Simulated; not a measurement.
# S2F8Ru2, r2SCAN: a self-consistent calculation at fixed positions

Program: an electronic-structure code (development build), plane waves with its own PAW datasets. The cell is a known structure type with other elements put in, at an estimated volume. It was generated, and needn't be a real material.

## Input

Lengths are in Å, energies in eV and positions fractional. Keys for the starting density, mixing and convergence are left out.

```yaml
crystal:
  lattice:
    - [9.16815473, 0.0, 0.0]
    - [0.0, 7.08496365, 0.0]
    - [-0.5599025, 0.0, 4.99162113]
  atoms:
    - { symbol: S, position: [0.32, 0.25, 0.98] }
    - { symbol: S, position: [0.68, 0.75, 0.02] }
    - { symbol: F, position: [0.38, 0.25, 0.71] }
    - { symbol: F, position: [0.62, 0.75, 0.29] }
    - { symbol: Ru, position: [0.0, 0.0, 0.0] }
    - { symbol: Ru, position: [0.0, 0.5, 0.0] }
    - { symbol: F, position: [0.15, 0.25, 0.92] }
    - { symbol: F, position: [0.85, 0.75, 0.08] }
    - { symbol: F, position: [0.38, 0.07, 0.12] }
    - { symbol: F, position: [0.62, 0.57, 0.88] }
    - { symbol: F, position: [0.62, 0.93, 0.88] }
    - { symbol: F, position: [0.38, 0.43, 0.12] }
kpoints:
  mp_grid: { grid: [2, 3, 4], shift: [0.0, 0.0, 0.0] }
magnetization:
  spin_polarized: false
scf:
  occupations: { method: fermi_dirac }
  lower_state_search: "off"
hamiltonian:
  pseudopotentials: { kind: paw }
  xc: r2scan
basis:
  ecutwfc: 500
```

## Result

- Free energy: -20039.5554 eV per cell, -1669.9629 eV per atom (its zero depends on the PAW datasets)
- Energy extrapolated to zero smearing: -20039.3266 eV per cell
- Valence electrons: 100
- k-points at the start of the run: 12
- Spin: not polarised

Electrons near each atom are the smooth valence density's integral over a sphere (radii in Å: S 1.32, F 0.96, Ru 1.40). The spheres may overlap, only waves up to 11 Å⁻¹ are summed, and the values aren't ionic charges.

| Atom | Electrons |
|---|---|
| S 1 | 9.46 |
| S 2 | 9.46 |
| F 3 | 6.87 |
| F 4 | 6.87 |
| Ru 5 | 14.64 |
| Ru 6 | 14.64 |
| F 7 | 6.90 |
| F 8 | 6.90 |
| F 9 | 6.87 |
| F 10 | 6.87 |
| F 11 | 6.87 |
| F 12 | 6.87 |

Long-wave Fourier components of the smooth valence density, as its integral over the cell times exp(-iG·r), in electrons:

| h k l | d, Å | Re | Im |
|---|---|---|---|
| 1 0 0 | 9.111 | 4.15 | 0.00 |
| 1 1 0 | 5.593 | -34.4 | 0.00 |
| 1 -1 0 | 5.593 | 34.4 | 0.00 |
| 0 0 1 | 4.992 | 60.5 | 0.00 |
| 1 0 -1 | 4.599 | 15.5 | 0.00 |
| 2 0 0 | 4.556 | 19.0 | 0.00 |
| 1 0 1 | 4.186 | 18.8 | 0.00 |
| 0 1 1 | 4.081 | 11.1 | 0.00 |
| 0 1 -1 | 4.081 | -11.1 | 0.00 |
| 1 1 -1 | 3.858 | -16.7 | 0.00 |
| 1 -1 -1 | 3.858 | 16.7 | 0.00 |
| 2 1 0 | 3.832 | 15.8 | 0.00 |
| 2 -1 0 | 3.832 | -15.8 | 0.00 |
| 1 1 1 | 3.604 | -16.8 | 0.00 |

This state isn't known to be the ground state.
